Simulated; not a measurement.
# Hg4I4, a composed functional: a self-consistent calculation at fixed positions

Program: an electronic-structure code (development build), plane waves with its own PAW datasets. The cell is a known structure type with other elements put in, then strained and with its atoms displaced. It was generated, and needn't be a real material.

## Input

Lengths are in Å, energies in eV and positions fractional. Keys for the starting density, mixing and convergence are left out.

```yaml
crystal:
  lattice:
    - [9.005563, -0.058346, 0.083745]
    - [-0.033188, 4.986252, 0.067509]
    - [0.057811, 0.08193, 6.167148]
  atoms:
    - { symbol: Hg, position: [0.79695, 0.244167, 0.024189] }
    - { symbol: Hg, position: [0.698913, 0.265881, 0.5328] }
    - { symbol: Hg, position: [0.306062, 0.741004, 0.47055] }
    - { symbol: Hg, position: [0.192896, 0.750578, 0.962672] }
    - { symbol: I, position: [0.083329, 0.268986, 0.253034] }
    - { symbol: I, position: [0.410005, 0.240939, 0.744766] }
    - { symbol: I, position: [0.595546, 0.742656, 0.258516] }
    - { symbol: I, position: [0.918733, 0.759211, 0.755123] }
kpoints:
  mp_grid: { grid: [2, 4, 3], shift: [0.5, 0.0, 0.0] }
magnetization:
  spin_polarized: false
scf:
  occupations: { method: fermi_dirac }
  lower_state_search: "off"
hamiltonian:
  pseudopotentials: { kind: paw }
  xc:
    exchange: { pbe: { weight: 1.0, kappa: 1.282, mu: 0.1114 } }
    correlation: pbe
basis:
  ecutwfc: 420
```

## Result

- Free energy: -84184.0082 eV per cell, -10523.0010 eV per atom (its zero depends on the PAW datasets)
- Energy extrapolated to zero smearing: -84183.8839 eV per cell
- Valence electrons: 148
- k-points at the start of the run: 12
- Spin: not polarised

Electrons near each atom are the smooth valence density's integral over a sphere (radii in Å: Hg 1.40, I 1.40). The spheres may overlap, only waves up to 11 Å⁻¹ are summed, and the values aren't ionic charges.

| Atom | Electrons |
|---|---|
| Hg 1 | 18.46 |
| Hg 2 | 18.48 |
| Hg 3 | 18.47 |
| Hg 4 | 18.47 |
| I 5 | 14.99 |
| I 6 | 15.01 |
| I 7 | 15.00 |
| I 8 | 15.02 |

Long-wave Fourier components of the smooth valence density, as its integral over the cell times exp(-iG·r), in electrons:

| h k l | d, Å | Re | Im |
|---|---|---|---|
| 1 0 0 | 9.004 | 0.76 | 0.87 |
| 0 0 1 | 6.165 | -1.10 | 1.80 |
| 1 0 1 | 5.132 | 23.9 | 1.09 |
| 1 0 -1 | 5.042 | 20.9 | 0.27 |
| 0 1 0 | 4.985 | -2.61 | 0.12 |
| 2 0 0 | 4.502 | -26.4 | -1.36 |
| 1 -1 0 | 4.386 | -32.3 | -0.61 |
| 1 1 0 | 4.336 | 32.5 | 1.10 |
| 0 1 1 | 3.928 | 3.07 | 3.24 |
| 0 1 -1 | 3.826 | 2.77 | -3.16 |
| 2 0 1 | 3.669 | -35.4 | -1.29 |
| 2 0 -1 | 3.603 | 33.8 | -1.21 |
| 1 1 1 | 3.602 | -41.9 | 5.55 |
| 1 -1 -1 | 3.599 | -44.9 | 0.10 |

This state isn't known to be the ground state.
